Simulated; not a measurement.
# CoO2H2, PBE with spin-orbit coupling: a self-consistent calculation at fixed positions

Program: an electronic-structure code (development build), plane waves with its own PAW datasets. The cell is strained, with displaced atoms. It was generated, and needn't be a real material.

## Input

Lengths are in Å, energies in eV and positions fractional. Keys for the starting density, mixing and convergence are left out.

```yaml
crystal:
  lattice:
    - [3.178287, -0.019822, 0.105849]
    - [-1.60631, 2.885833, -0.070885]
    - [0.154587, -0.030288, 4.524094]
  atoms:
    - { symbol: Co, position: [0.002712, 0.001924, 0.997401], spin: 3, spin_axis: [0.03415, -0.00669, 0.99939] }
    - { symbol: O, position: [0.344151, 0.672207, 0.224777] }
    - { symbol: O, position: [0.662158, 0.328809, 0.773471] }
    - { symbol: H, position: [0.338271, 0.672458, 0.431992] }
    - { symbol: H, position: [0.67287, 0.335425, 0.570984] }
kpoints:
  mp_grid: { grid: [6, 6, 4], shift: [0.0, 0.5, 0.5] }
magnetization:
  noncollinear: true
  spin_orbit: true
scf:
  occupations: { method: cold, width: 0.0288 }
hamiltonian:
  pseudopotentials: { kind: paw_fr }
  xc: pbe
basis:
  ecutwfc: 420
```

## Result

- Free energy: -6291.8937 eV per cell, -1258.3787 eV per atom (its zero depends on the PAW datasets)
- Energy extrapolated to zero smearing: -6291.8937 eV per cell
- Valence electrons: 31
- k-points at the start of the run: 144
- Spin: spinor wavefunctions
- Total spin moment of the cell: about (-2.4, -0.6, 1.7) μB

Electrons near each atom are the smooth valence density's integral over a sphere (radii in Å: Co 1.39, O 0.95, H 0.66). The spheres may overlap, only waves up to 11 Å⁻¹ are summed, and the values aren't ionic charges. The spin moments are the program's own, under a smooth weight round each atom that overlaps its neighbours', so an atom can show some of a neighbour's spin and they needn't add up to the total.

| Atom | Electrons | Spin moment (x, y, z), μB |
|---|---|---|
| Co 1 | 16.36 | -2.04, -0.54, 1.41 |
| O 2 | 5.88 | -0.24, -0.06, 0.17 |
| O 3 | 5.90 | -0.24, -0.06, 0.17 |
| H 4 | 1.14 | -0.09, -0.02, 0.06 |
| H 5 | 1.20 | -0.09, -0.02, 0.06 |

Long-wave Fourier components of the smooth valence density, as the integral over the cell of the density times exp(-iG·r), in electrons:

| h k l | d, Å | Re | Im |
|---|---|---|---|
| 0 0 1 | 4.516 | 14.9 | 0.26 |
| 0 1 0 | 2.876 | 7.60 | -0.13 |
| 1 -1 0 | 2.792 | 7.41 | 0.01 |
| 1 0 0 | 2.764 | 6.90 | -0.09 |
| 1 -1 1 | 2.447 | 17.9 | 0.04 |
| 0 1 -1 | 2.439 | 3.90 | -0.25 |
| 1 0 1 | 2.415 | 4.13 | 0.09 |
| 0 1 1 | 2.412 | 17.8 | 0.04 |
| 1 -1 -1 | 2.308 | 4.03 | -0.08 |
| 1 0 -1 | 2.304 | 16.8 | -0.51 |
| 0 0 2 | 2.258 | 4.10 | 0.26 |
| 1 -1 2 | 1.814 | 11.9 | 0.24 |
| 1 0 2 | 1.796 | 10.3 | 0.11 |
| 0 1 -2 | 1.787 | 9.87 | -0.40 |

This state isn't known to be the ground state.
